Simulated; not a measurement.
# Al4Cu2Mg2, r2SCAN: a self-consistent calculation at fixed positions

Program: an electronic-structure code (development build), plane waves with its own PAW datasets. The cell is strained, with displaced atoms. It was generated, and needn't be a real material.

## Input

Lengths are in Å, energies in eV and positions fractional. Keys for the starting density, mixing and convergence are left out.

```yaml
crystal:
  lattice:
    - [4.029459, -0.032888, 0.03715]
    - [2.052705, -4.603859, -0.001201]
    - [-0.065968, -0.030413, -6.986348]
  atoms:
    - { symbol: Al, position: [0.325254, 0.343561, 0.956379] }
    - { symbol: Al, position: [0.596051, 0.813624, 0.427758] }
    - { symbol: Al, position: [0.659045, 0.720813, 0.065232] }
    - { symbol: Al, position: [0.405071, 0.312981, 0.568852] }
    - { symbol: Cu, position: [0.768943, 0.41828, 0.751087] }
    - { symbol: Cu, position: [0.161299, 0.58517, 0.277293] }
    - { symbol: Mg, position: [0.124083, 0.83031, 0.72789] }
    - { symbol: Mg, position: [0.937775, 0.111297, 0.221678] }
kpoints:
  mp_grid: { grid: [5, 4, 3], shift: [0.5, 0.5, 0.5] }
magnetization:
  spin_polarized: false
scf:
  occupations: { method: fermi_dirac }
  lower_state_search: "off"
hamiltonian:
  pseudopotentials: { kind: paw }
  xc: r2scan
basis:
  ecutwfc: 500
```

## Result

- Free energy: -19276.8881 eV per cell, -2409.6110 eV per atom (its zero depends on the PAW datasets)
- Energy extrapolated to zero smearing: -19276.8529 eV per cell
- Valence electrons: 70
- k-points at the start of the run: 30
- Spin: not polarised

Electrons near each atom are the smooth valence density's integral over a sphere (radii in Å: Al 1.40, Cu 1.40, Mg 1.40). The spheres may overlap, only waves up to 11 Å⁻¹ are summed, and the values aren't ionic charges.

| Atom | Electrons |
|---|---|
| Al 1 | 2.24 |
| Al 2 | 2.25 |
| Al 3 | 2.26 |
| Al 4 | 2.44 |
| Cu 5 | 18.91 |
| Cu 6 | 18.94 |
| Mg 7 | 9.05 |
| Mg 8 | 9.03 |

Long-wave Fourier components of the smooth valence density, as the integral over the cell of the density times exp(-iG·r), in electrons:

| h k l | d, Å | Re | Im |
|---|---|---|---|
| 0 0 1 | 6.985 | -2.44 | -0.01 |
| 0 1 0 | 4.587 | -19.8 | 2.47 |
| 0 1 1 | 3.850 | 7.80 | -6.19 |
| 0 1 -1 | 3.819 | -3.76 | -0.15 |
| 1 1 0 | 3.711 | 18.2 | 1.74 |
| 1 0 0 | 3.666 | 20.2 | -0.25 |
| 0 0 2 | 3.493 | -42.1 | 0.52 |
| 1 1 -1 | 3.296 | -23.7 | -10.2 |
| 1 0 -1 | 3.274 | 18.6 | 11.1 |
| 1 1 1 | 3.259 | 24.0 | 3.12 |
| 1 0 1 | 3.219 | -19.5 | -4.12 |
| 0 1 2 | 2.791 | 13.1 | -8.37 |
| 0 1 -2 | 2.767 | 17.6 | 5.25 |
| 1 1 -2 | 2.561 | -12.6 | 3.93 |

This state isn't known to be the ground state.
